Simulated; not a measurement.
# La2N4, a composed functional: a self-consistent calculation at fixed positions

Program: an electronic-structure code (development build), plane waves with its own PAW datasets. The cell is a known structure type with other elements put in, at an estimated volume. It was generated, and needn't be a real material.

## Input

Lengths are in Å, energies in eV and positions fractional. Keys for the starting density, mixing and convergence are left out.

```yaml
crystal:
  lattice:
    - [0.0, 3.672243, 3.672243]
    - [3.672243, 0.0, 3.672243]
    - [3.672243, 3.672243, 0.0]
  atoms:
    - { symbol: La, position: [0.0, 0.0, 0.0] }
    - { symbol: La, position: [0.25, 0.25, 0.25] }
    - { symbol: "N", position: [0.625, 0.625, 0.625] }
    - { symbol: "N", position: [0.125, 0.625, 0.625] }
    - { symbol: "N", position: [0.625, 0.625, 0.125] }
    - { symbol: "N", position: [0.625, 0.125, 0.625] }
kpoints:
  mp_grid: { grid: [4, 4, 4], shift: [0.0, 0.0, 0.0] }
magnetization:
  spin_polarized: false
scf:
  occupations: { method: gaussian, width: 0.0599 }
  lower_state_search: "off"
hamiltonian:
  pseudopotentials: { kind: paw }
  xc: { exchange: rpbe, correlation: pbe }
basis:
  ecutwfc: 420
```

## Result

- Free energy: -14053.4723 eV per cell, -2342.2454 eV per atom (its zero depends on the PAW datasets)
- Energy extrapolated to zero smearing: -14053.4647 eV per cell
- Valence electrons: 42
- k-points at the start of the run: 8
- Spin: not polarised

Electrons near each atom are the smooth valence density's integral over a sphere (radii in Å: La 1.40, N 1.02). The spheres may overlap, only waves up to 11 Å⁻¹ are summed, and the values aren't ionic charges.

| Atom | Electrons |
|---|---|
| La 1 | 8.20 |
| La 2 | 8.20 |
| N 3 | 4.29 |
| N 4 | 4.29 |
| N 5 | 4.29 |
| N 6 | 4.29 |

Long-wave Fourier components of the smooth valence density, as its integral over the cell times exp(-iG·r), in electrons:

| h k l | d, Å | Re | Im |
|---|---|---|---|
| 0 0 1 | 4.240 | 0.39 | -0.39 |
| 0 1 0 | 4.240 | 0.39 | -0.39 |
| 1 0 0 | 4.240 | 0.39 | -0.39 |
| 1 1 1 | 4.240 | 0.39 | 0.39 |
| 1 -1 0 | 2.597 | 5.84 | 0.00 |
| 0 1 -1 | 2.597 | 5.84 | 0.00 |
| 1 0 -1 | 2.597 | 5.84 | 0.00 |
| 1 2 1 | 2.597 | 5.84 | 0.00 |
| 2 1 1 | 2.597 | 5.84 | 0.00 |
| 1 1 2 | 2.597 | 5.84 | 0.00 |
| 0 2 1 | 2.214 | 5.37 | 5.37 |
| 1 2 0 | 2.214 | 5.37 | 5.37 |
| 1 -1 1 | 2.214 | 5.37 | -5.37 |
| 1 -1 -1 | 2.214 | 5.37 | 5.37 |

This state isn't known to be the ground state.
